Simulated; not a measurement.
# Nb6Te2, r2SCAN: a self-consistent calculation at fixed positions

Program: an electronic-structure code (development build), plane waves with its own PAW datasets. The cell is a known structure type with other elements put in, at an estimated volume. It was generated, and needn't be a real material.

## Input

Lengths are in Å, energies in eV and positions fractional. Keys for the starting density, mixing and convergence are left out.

```yaml
crystal:
  lattice:
    - [5.564216, 0.0, 0.0]
    - [0.0, 5.564216, 0.0]
    - [0.0, 0.0, 5.564216]
  atoms:
    - { symbol: Nb, position: [0.25, 0.0, 0.5] }
    - { symbol: Nb, position: [0.5, 0.75, 0.0] }
    - { symbol: Nb, position: [0.75, 0.0, 0.5] }
    - { symbol: Nb, position: [0.5, 0.25, 0.0] }
    - { symbol: Nb, position: [0.0, 0.5, 0.75] }
    - { symbol: Nb, position: [0.0, 0.5, 0.25] }
    - { symbol: Te, position: [0.0, 0.0, 0.0] }
    - { symbol: Te, position: [0.5, 0.5, 0.5] }
kpoints:
  mp_grid: { grid: [3, 3, 3], shift: [0.5, 0.5, 0.5] }
magnetization:
  spin_polarized: false
scf:
  occupations: { method: methfessel_paxton, width: 0.118 }
  lower_state_search: "off"
hamiltonian:
  pseudopotentials: { kind: paw }
  xc: r2scan
basis:
  ecutwfc: 500
```

## Result

- Free energy: -41371.2569 eV per cell, -5171.4071 eV per atom (its zero depends on the PAW datasets)
- Energy extrapolated to zero smearing: -41371.2554 eV per cell
- Valence electrons: 110
- k-points at the start of the run: 4
- Spin: not polarised

Electrons near each atom are the smooth valence density's integral over a sphere (radii in Å: Nb 1.40, Te 1.40). The spheres may overlap, only waves up to 11 Å⁻¹ are summed, and the values aren't ionic charges.

| Atom | Electrons |
|---|---|
| Nb 1 | 11.18 |
| Nb 2 | 11.18 |
| Nb 3 | 11.18 |
| Nb 4 | 11.18 |
| Nb 5 | 11.18 |
| Nb 6 | 11.18 |
| Te 7 | 14.13 |
| Te 8 | 14.13 |

Long-wave Fourier components of the smooth valence density, as its integral over the cell times exp(-iG·r), in electrons:

| h k l | d, Å | Re | Im |
|---|---|---|---|
| 0 1 1 | 3.934 | 5.28 | 0.00 |
| 0 1 -1 | 3.934 | 5.28 | 0.00 |
| 1 0 1 | 3.934 | 5.28 | 0.00 |
| 1 0 -1 | 3.934 | 5.28 | 0.00 |
| 1 1 0 | 3.934 | 5.28 | 0.00 |
| 1 -1 0 | 3.934 | 5.28 | 0.00 |
| 0 0 2 | 2.782 | 30.0 | 0.00 |
| 0 2 0 | 2.782 | 30.0 | 0.00 |
| 2 0 0 | 2.782 | 30.0 | 0.00 |
| 0 1 2 | 2.488 | 21.0 | 0.00 |
| 0 1 -2 | 2.488 | 21.0 | 0.00 |
| 0 2 1 | 2.488 | -21.0 | 0.00 |
| 0 2 -1 | 2.488 | -21.0 | 0.00 |
| 1 0 2 | 2.488 | -21.0 | 0.00 |

This state isn't known to be the ground state.
